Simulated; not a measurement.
# Sr3V2O8, r2SCAN: a self-consistent calculation at fixed positions

Program: an electronic-structure code (development build), plane waves with its own PAW datasets. The cell is strained, with displaced atoms. It was generated, and needn't be a real material.

## Input

Lengths are in Å, energies in eV and positions fractional. Keys for the starting density, mixing and convergence are left out.

```yaml
crystal:
  lattice:
    - [2.72148351, 1.62516345, 6.58658085]
    - [-2.77316611, 1.58419103, 6.6181862]
    - [-0.0613245, -3.16739417, 6.59222046]
  atoms:
    - { symbol: Sr, position: [0.99409223, 0.00541646, 0.9910387] }
    - { symbol: Sr, position: [0.81671599, 0.7776558, 0.79367917] }
    - { symbol: Sr, position: [0.21406884, 0.18901281, 0.19656419] }
    - { symbol: V, position: [0.61007343, 0.59752404, 0.56887132] }
    - { symbol: V, position: [0.41095548, 0.44968028, 0.35249724] }
    - { symbol: O, position: [0.69693241, 0.68512151, 0.64818614] }
    - { symbol: O, position: [0.3417185, 0.31922104, 0.31708266] }
    - { symbol: O, position: [0.73026107, 0.24306714, 0.72512607] }
    - { symbol: O, position: [0.74043431, 0.72637392, 0.2528805] }
    - { symbol: O, position: [0.23951855, 0.72875904, 0.72898058] }
    - { symbol: O, position: [0.2758605, 0.75146136, 0.2755298] }
    - { symbol: O, position: [0.773279, 0.27503199, 0.26830851] }
    - { symbol: O, position: [0.27410844, 0.27303817, 0.75689513] }
kpoints:
  mp_grid: { grid: [4, 4, 4], shift: [0.5, 0.5, 0.5] }
magnetization:
  spin_polarized: false
scf:
  occupations: { method: gaussian, width: 0.0517 }
  lower_state_search: "off"
hamiltonian:
  pseudopotentials: { kind: paw }
  xc: r2scan
basis:
  ecutwfc: 500
```

## Result

- Free energy: -21063.0314 eV per cell, -1620.2332 eV per atom (its zero depends on the PAW datasets)
- Energy extrapolated to zero smearing: -21063.0314 eV per cell
- Valence electrons: 104
- k-points at the start of the run: 32
- Spin: not polarised

Electrons near each atom are the smooth valence density's integral over a sphere (radii in Å: Sr 1.40, V 1.40, O 0.95). The spheres may overlap, only waves up to 11 Å⁻¹ are summed, and the values aren't ionic charges.

| Atom | Electrons |
|---|---|
| Sr 1 | 8.04 |
| Sr 2 | 8.07 |
| Sr 3 | 8.07 |
| V 4 | 16.43 |
| V 5 | 16.36 |
| O 6 | 5.78 |
| O 7 | 5.88 |
| O 8 | 5.84 |
| O 9 | 6.12 |
| O 10 | 5.78 |
| O 11 | 6.20 |
| O 12 | 5.78 |
| O 13 | 5.68 |

Long-wave Fourier components of the smooth valence density, as its integral over the cell times exp(-iG·r), in electrons:

| h k l | d, Å | Re | Im |
|---|---|---|---|
| 1 1 1 | 6.599 | 0.30 | 0.22 |
| 1 0 0 | 4.649 | -11.8 | 1.54 |
| 0 0 1 | 4.634 | -13.1 | -3.72 |
| 0 1 0 | 4.614 | -15.0 | 2.72 |
| 0 1 1 | 4.327 | 8.45 | -1.26 |
| 1 1 0 | 4.306 | 8.55 | -1.15 |
| 1 0 1 | 4.248 | 6.19 | 1.29 |
| 1 2 1 | 3.441 | -12.4 | 3.42 |
| 2 1 1 | 3.429 | -16.0 | 1.77 |
| 1 1 2 | 3.428 | -15.5 | -3.89 |
| 2 2 2 | 3.299 | -22.2 | 1.19 |
| 1 2 2 | 3.064 | 20.9 | 3.72 |
| 2 2 1 | 3.054 | 17.7 | -0.88 |
| 2 1 2 | 3.018 | 20.5 | 4.76 |

This state isn't known to be the ground state.
